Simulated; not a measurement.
# ZnCrF6, RPBE with spin-orbit coupling: a self-consistent calculation at fixed positions

Program: an electronic-structure code (development build), plane waves with its own PAW datasets. The cell is a known structure type with other elements put in, then strained and with its atoms displaced. It was generated, and needn't be a real material.

## Input

Lengths are in Å, energies in eV and positions fractional. Keys for the starting density, mixing and convergence are left out.

```yaml
crystal:
  lattice:
    - [2.426176, 4.204139, 0.078432]
    - [-2.474369, 4.231963, 0.021539]
    - [0.067995, -2.75935, 4.46976]
  atoms:
    - { symbol: Zn, position: [0.462254, 0.567028, 0.527697] }
    - { symbol: Cr, position: [0.992303, 0.009454, 0.001978], spin: 3, spin_axis: [0.01294, -0.52526, 0.85084] }
    - { symbol: F, position: [0.172324, 0.667211, 0.751486] }
    - { symbol: F, position: [0.907544, 0.138235, 0.752577] }
    - { symbol: F, position: [0.635181, 0.9587, 0.779985] }
    - { symbol: F, position: [0.785219, 0.368306, 0.225709] }
    - { symbol: F, position: [0.083518, 0.758944, 0.226667] }
    - { symbol: F, position: [0.415276, 0.0784, 0.242629] }
kpoints:
  mp_grid: { grid: [5, 5, 4], shift: [0.0, 0.5, 0.5] }
magnetization:
  noncollinear: true
  spin_orbit: true
scf:
  occupations: { method: methfessel_paxton, width: 0.1369 }
hamiltonian:
  pseudopotentials: { kind: paw_fr }
  xc: rpbe
basis:
  ecutwfc: 420
```

## Result

- Free energy: -11568.0287 eV per cell, -1446.0036 eV per atom (its zero depends on the PAW datasets)
- Energy extrapolated to zero smearing: -11568.0309 eV per cell
- Valence electrons: 68
- k-points at the start of the run: 100
- Spin: spinor wavefunctions
- Total spin moment of the cell: about (1.3, -1.2, 0.9) μB

Electrons near each atom are the smooth valence density's integral over a sphere (radii in Å: Zn 1.40, Cr 1.40, F 0.96). The spheres may overlap, only waves up to 11 Å⁻¹ are summed, and the values aren't ionic charges. The spin moments are the program's own, under a smooth weight round each atom that overlaps its neighbours', so an atom can show some of a neighbour's spin and they needn't add up to the total.

| Atom | Electrons | Spin moment (x, y, z), μB |
|---|---|---|
| Zn 1 | 11.15 | 0.01, -0.01, 0.01 |
| Cr 2 | 17.72 | 1.06, -1.05, 0.76 |
| F 3 | 6.87 | 0.14, -0.14, 0.10 |
| F 4 | 6.99 | 0.22, -0.22, 0.16 |
| F 5 | 6.84 | 0.17, -0.17, 0.12 |
| F 6 | 6.79 | 0.14, -0.14, 0.10 |
| F 7 | 6.76 | 0.08, -0.07, 0.06 |
| F 8 | 6.70 | 0.06, -0.06, 0.04 |

Long-wave Fourier components of the smooth valence density, as its integral over the cell times exp(-iG·r), in electrons:

| h k l | d, Å | Re | Im |
|---|---|---|---|
| 0 0 1 | 4.501 | 5.06 | 1.42 |
| 1 0 0 | 4.061 | 6.72 | 0.56 |
| 0 1 0 | 4.051 | 10.6 | 4.16 |
| 1 1 -1 | 3.998 | 8.09 | -2.75 |
| 1 1 0 | 3.615 | 23.5 | 4.80 |
| 0 1 -1 | 3.615 | 23.1 | -7.26 |
| 1 0 -1 | 3.525 | 20.8 | 2.72 |
| 1 0 1 | 2.677 | 14.2 | 4.07 |
| 0 1 1 | 2.635 | 12.6 | -0.52 |
| 1 1 -2 | 2.605 | 13.1 | -1.45 |
| 1 2 -1 | 2.451 | 4.14 | -8.29 |
| 1 -1 0 | 2.450 | -1.39 | 3.92 |
| 2 1 -1 | 2.426 | 6.70 | 4.58 |
| 1 1 1 | 2.299 | -4.42 | 5.42 |

This state isn't known to be the ground state.
